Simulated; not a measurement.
# Nb2O6Ba2, LDA +U: a self-consistent calculation at fixed positions

Program: an electronic-structure code (development build), plane waves with its own PAW datasets. The cell is a known structure type with other elements put in, at an estimated volume. It was generated, and needn't be a real material.

## Input

Lengths are in Å, energies in eV and positions fractional. Keys for the starting density, mixing and convergence are left out.

```yaml
crystal:
  lattice:
    - [4.02171987, 0.0, 0.0]
    - [0.0, 4.02171987, 0.0]
    - [0.0, 0.0, 8.04343975]
  atoms:
    - { symbol: Nb, position: [0.0, 0.0, 0.0], spin: 1.0 }
    - { symbol: Nb, position: [0.0, 0.0, 0.5], spin: -1.0 }
    - { symbol: O, position: [0.5, 0.0, 0.0] }
    - { symbol: O, position: [0.5, 0.0, 0.5] }
    - { symbol: O, position: [0.0, 0.5, 0.0] }
    - { symbol: O, position: [0.0, 0.5, 0.5] }
    - { symbol: O, position: [0.0, 0.0, 0.25] }
    - { symbol: O, position: [0.0, 0.0, 0.75] }
    - { symbol: Ba, position: [0.5, 0.5, 0.25] }
    - { symbol: Ba, position: [0.5, 0.5, 0.75] }
kpoints:
  mp_grid: { grid: [5, 5, 3], shift: [0.5, 0.5, 0.0] }
magnetization:
  spin_polarized: true
scf:
  occupations: { method: fermi_dirac }
hamiltonian:
  pseudopotentials: { kind: paw }
  xc: lda
  hubbard:
    projectors: all-electron-ortho-atomic
    sites: [{ species: Nb, l: d, u_eff: 3.83 }]
basis:
  ecutwfc: 420
```

## Result

- Free energy: -23782.3647 eV per cell, -2378.2365 eV per atom (its zero depends on the PAW datasets)
- Energy extrapolated to zero smearing: -23782.3369 eV per cell
- Valence electrons: 82
- k-points at the start of the run: 12
- Spin: collinear, with every site's spin moment under 0.01 μB

Electrons near each atom are the smooth valence density's integral over a sphere (radii in Å: Nb 1.40, O 0.95, Ba 1.40). The spheres may overlap, only waves up to 11 Å⁻¹ are summed, and the values aren't ionic charges.

| Atom | Electrons |
|---|---|
| Nb 1 | 12.10 |
| Nb 2 | 12.10 |
| O 3 | 5.76 |
| O 4 | 5.76 |
| O 5 | 5.76 |
| O 6 | 5.76 |
| O 7 | 5.76 |
| O 8 | 5.76 |
| Ba 9 | 7.45 |
| Ba 10 | 7.45 |

Long-wave Fourier components of the smooth valence density, as its integral over the cell times exp(-iG·r), in electrons:

| h k l | d, Å | Re | Im |
|---|---|---|---|
| 0 0 2 | 4.022 | 17.0 | 0.00 |
| 0 1 0 | 4.022 | 17.1 | 0.00 |
| 1 0 0 | 4.022 | 17.1 | 0.00 |
| 0 1 2 | 2.844 | 10.1 | 0.00 |
| 0 1 -2 | 2.844 | 10.1 | 0.00 |
| 1 0 2 | 2.844 | 10.1 | 0.00 |
| 1 0 -2 | 2.844 | 10.1 | 0.00 |
| 1 1 0 | 2.844 | 10.1 | 0.00 |
| 1 -1 0 | 2.844 | 10.1 | 0.00 |
| 1 1 2 | 2.322 | -15.8 | 0.00 |
| 1 1 -2 | 2.322 | -15.8 | 0.00 |
| 1 -1 2 | 2.322 | -15.8 | 0.00 |
| 1 -1 -2 | 2.322 | -15.8 | 0.00 |
| 0 0 4 | 2.011 | 27.7 | 0.00 |

This state isn't known to be the ground state.
